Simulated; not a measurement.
# AuAgCs2Cl6, r2SCAN: a self-consistent calculation at fixed positions

Program: an electronic-structure code (development build), plane waves with its own PAW datasets. The cell is a slab in vacuum. It was generated, and needn't be a real material.

## Input

Lengths are in Å, energies in eV and positions fractional. Keys for the starting density, mixing and convergence are left out.

```yaml
crystal:
  lattice:
    - [7.45259, 0.0, 0.0]
    - [3.62923, 6.562063, 0.0]
    - [0.0, 0.0, 16.695319]
  atoms:
    - { symbol: Au, position: [0.858841, 0.873157, 0.133616] }
    - { symbol: Ag, position: [0.253877, 0.11543, 0.325825] }
    - { symbol: Cs, position: [0.197269, 0.200469, 0.051719] }
    - { symbol: Cs, position: [0.564263, 0.463093, 0.23631] }
    - { symbol: Cl, position: [0.129611, 0.360411, 0.239152] }
    - { symbol: Cl, position: [0.720274, 0.233209, 0.048853] }
    - { symbol: Cl, position: [0.071692, 0.933718, 0.222789] }
    - { symbol: Cl, position: [0.611412, 0.932975, 0.212054] }
    - { symbol: Cl, position: [0.739089, 0.661644, 0.077237] }
    - { symbol: Cl, position: [0.198757, 0.706916, 0.05709] }
kpoints:
  mp_grid: { grid: [3, 3, 1], shift: [0.0, 0.5, 0.0] }
magnetization:
  spin_polarized: false
scf:
  occupations: { method: fermi_dirac }
  lower_state_search: "off"
hamiltonian:
  pseudopotentials: { kind: paw }
  xc: r2scan
basis:
  ecutwfc: 500
```

## Result

- Free energy: -38649.5873 eV per cell, -3864.9587 eV per atom (its zero depends on the PAW datasets)
- Energy extrapolated to zero smearing: -38649.5797 eV per cell
- Valence electrons: 98
- k-points at the start of the run: 5
- Spin: not polarised

Electrons near each atom are the smooth valence density's integral over a sphere (radii in Å: Au 1.40, Ag 1.40, Cs 1.40, Cl 1.28). The spheres may overlap, only waves up to 11 Å⁻¹ are summed, and the values aren't ionic charges.

| Atom | Electrons |
|---|---|
| Au 1 | 17.97 |
| Ag 2 | 18.03 |
| Cs 3 | 6.68 |
| Cs 4 | 6.67 |
| Cl 5 | 6.33 |
| Cl 6 | 6.17 |
| Cl 7 | 6.23 |
| Cl 8 | 6.41 |
| Cl 9 | 6.18 |
| Cl 10 | 6.13 |

Long-wave Fourier components of the smooth valence density, as the integral over the cell of the density times exp(-iG·r), in electrons:

| h k l | d, Å | Re | Im |
|---|---|---|---|
| 0 0 1 | 16.695 | 35.4 | -69.8 |
| 0 0 2 | 8.348 | -18.1 | -28.4 |
| 0 1 0 | 6.562 | 23.0 | -2.21 |
| 1 0 0 | 6.522 | 11.8 | -4.59 |
| 1 1 0 | 6.439 | -12.0 | 1.87 |
| 0 1 1 | 6.107 | -0.42 | -7.29 |
| 0 1 -1 | 6.107 | 3.59 | 30.9 |
| 1 0 1 | 6.075 | 3.47 | 9.08 |
| 1 0 -1 | 6.075 | 14.6 | 23.8 |
| 1 1 1 | 6.008 | 4.93 | 26.1 |
| 1 1 -1 | 6.008 | 4.89 | 3.44 |
| 0 0 3 | 5.565 | 4.48 | -6.38 |
| 0 1 2 | 5.159 | 12.5 | 2.49 |
| 0 1 -2 | 5.159 | -31.0 | 5.87 |

This state isn't known to be the ground state.
